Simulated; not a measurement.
# B4Co6Hf2, a composed functional: a self-consistent calculation at fixed positions

Program: an electronic-structure code (development build), plane waves with its own PAW datasets. The cell is a slab in vacuum. It was generated, and needn't be a real material.

## Input

Lengths are in Å, energies in eV and positions fractional. Keys for the starting density, mixing and convergence are left out.

```yaml
crystal:
  lattice:
    - [4.819408, 0.0, 0.0]
    - [0.153687, -3.003262, 0.0]
    - [0.0, 0.0, 23.78154562]
  atoms:
    - { symbol: B, position: [0.412518, 0.011068, 0.35742] }
    - { symbol: B, position: [0.864458, 0.994536, 0.52930453] }
    - { symbol: B, position: [0.894095, 0.007419, 0.41264369] }
    - { symbol: B, position: [0.363386, 0.003423, 0.58580824] }
    - { symbol: Co, position: [0.667554, 0.550486, 0.38505302] }
    - { symbol: Co, position: [0.090724, 0.501678, 0.5582884] }
    - { symbol: Co, position: [0.881674, 0.500097, 0.47055979] }
    - { symbol: Co, position: [0.341346, 0.473197, 0.64258] }
    - { symbol: Co, position: [0.138064, 0.474287, 0.38444941] }
    - { symbol: Co, position: [0.630496, 0.501115, 0.55693491] }
    - { symbol: Hf, position: [0.382057, 0.007454, 0.46946376] }
    - { symbol: Hf, position: [0.856908, 0.007967, 0.64126821] }
kpoints:
  mp_grid: { grid: [4, 6, 1], shift: [0.5, 0.0, 0.0] }
magnetization:
  spin_polarized: false
scf:
  occupations: { method: fermi_dirac, width: 0.0779 }
  lower_state_search: "off"
hamiltonian:
  pseudopotentials: { kind: paw }
  xc: { exchange: b88, correlation: pbe }
efield:
  axis: 3
  dipole_correction: true
  amplitude: 0.243
basis:
  ecutwfc: 420
```

## Result

- Free energy: -62943.4588 eV per cell, -5245.2882 eV per atom (its zero depends on the PAW datasets)
- Energy extrapolated to zero smearing: -62943.3680 eV per cell
- Valence electrons: 166
- k-points at the start of the run: 12
- Spin: not polarised

Electrons near each atom are the smooth valence density's integral over a sphere (radii in Å: B 1.15, Co 1.39, Hf 1.40). The spheres may overlap, only waves up to 11 Å⁻¹ are summed, and the values aren't ionic charges.

| Atom | Electrons |
|---|---|
| B 1 | 2.78 |
| B 2 | 3.39 |
| B 3 | 3.32 |
| B 4 | 3.15 |
| Co 5 | 17.60 |
| Co 6 | 17.85 |
| Co 7 | 17.79 |
| Co 8 | 17.02 |
| Co 9 | 17.42 |
| Co 10 | 17.79 |
| Hf 11 | 24.03 |
| Hf 12 | 24.00 |

Long-wave Fourier components of the smooth valence density, as its integral over the cell times exp(-iG·r), in electrons:

| h k l | d, Å | Re | Im |
|---|---|---|---|
| 0 0 1 | 23.782 | -136 | 12.9 |
| 0 0 2 | 11.891 | 63.8 | -12.7 |
| 0 0 3 | 7.927 | 5.59 | -1.18 |
| 0 0 4 | 5.945 | -36.8 | 16.1 |
| 1 0 0 | 4.813 | 4.89 | 4.48 |
| 0 0 5 | 4.756 | 24.8 | -18.4 |
| 1 0 1 | 4.718 | -6.64 | 1.56 |
| 1 0 -1 | 4.718 | 0.77 | -7.56 |
| 1 0 2 | 4.462 | 3.53 | -6.60 |
| 1 0 -2 | 4.462 | -6.85 | 5.57 |
| 1 0 3 | 4.114 | 1.82 | 8.07 |
| 1 0 -3 | 4.114 | 10.1 | -0.39 |
| 0 0 6 | 3.964 | 6.66 | 5.95 |
| 1 0 4 | 3.741 | -4.97 | -6.54 |

This state isn't known to be the ground state.
